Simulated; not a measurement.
# P2Pr6, a composed functional: a self-consistent calculation at fixed positions

Program: an electronic-structure code (development build), plane waves with its own PAW datasets. The cell is a known structure type with other elements put in, at an estimated volume. It was generated, and needn't be a real material.

## Input

Lengths are in Å, energies in eV and positions fractional. Keys for the starting density, mixing and convergence are left out.

```yaml
crystal:
  lattice:
    - [2.713142, 4.699297, 0.0]
    - [-2.713142, 4.699297, 0.0]
    - [0.0, 0.0, 9.644889]
  atoms:
    - { symbol: P, position: [0.3333, 0.3334, 0.25] }
    - { symbol: P, position: [0.6666, 0.6667, 0.75] }
    - { symbol: Pr, position: [0.0, 0.0, 0.25] }
    - { symbol: Pr, position: [0.0, 0.0, 0.75] }
    - { symbol: Pr, position: [0.3333, 0.3334, 0.583] }
    - { symbol: Pr, position: [0.6666, 0.6667, 0.083] }
    - { symbol: Pr, position: [0.3333, 0.3334, 0.917] }
    - { symbol: Pr, position: [0.6667, 0.6667, 0.417] }
kpoints:
  mp_grid: { grid: [4, 4, 2], shift: [0.0, 0.0, 0.0] }
magnetization:
  spin_polarized: false
scf:
  occupations: { method: gaussian, width: 0.2007 }
  lower_state_search: "off"
hamiltonian:
  pseudopotentials: { kind: paw }
  xc: { exchange: { rpbe: 0.77, rpw86: 0.23 }, correlation: pbe }
basis:
  ecutwfc: 420
```

## Result

- Free energy: -43256.0934 eV per cell, -5407.0117 eV per atom (its zero depends on the PAW datasets)
- Energy extrapolated to zero smearing: -43255.2825 eV per cell
- Valence electrons: 88
- k-points at the start of the run: 20
- Spin: not polarised

Electrons near each atom are the smooth valence density's integral over a sphere (radii in Å: P 1.39, Pr 1.40). The spheres may overlap, only waves up to 11 Å⁻¹ are summed, and the values aren't ionic charges.

| Atom | Electrons |
|---|---|
| P 1 | 4.29 |
| P 2 | 4.29 |
| Pr 3 | 10.43 |
| Pr 4 | 10.43 |
| Pr 5 | 10.49 |
| Pr 6 | 10.49 |
| Pr 7 | 10.49 |
| Pr 8 | 10.49 |

Long-wave Fourier components of the smooth valence density, as its integral over the cell times exp(-iG·r), in electrons:

| h k l | d, Å | Re | Im |
|---|---|---|---|
| 0 0 2 | 4.822 | -6.73 | 0.00 |
| 0 1 0 | 4.699 | -3.32 | 0.01 |
| 1 0 0 | 4.699 | -3.32 | 0.00 |
| 1 1 0 | 4.699 | -3.32 | 0.00 |
| 0 1 1 | 4.224 | 8.82 | 0.00 |
| 0 1 -1 | 4.224 | -8.82 | 0.00 |
| 1 0 1 | 4.224 | 8.81 | 0.00 |
| 1 0 -1 | 4.224 | -8.82 | 0.00 |
| 1 1 1 | 4.224 | -8.81 | 0.00 |
| 1 1 -1 | 4.224 | 8.82 | 0.00 |
| 0 1 2 | 3.366 | -17.0 | 0.00 |
| 0 1 -2 | 3.366 | -17.0 | 0.00 |
| 1 0 2 | 3.366 | -17.0 | 0.00 |
| 1 0 -2 | 3.366 | -17.0 | 0.00 |

This state isn't known to be the ground state.
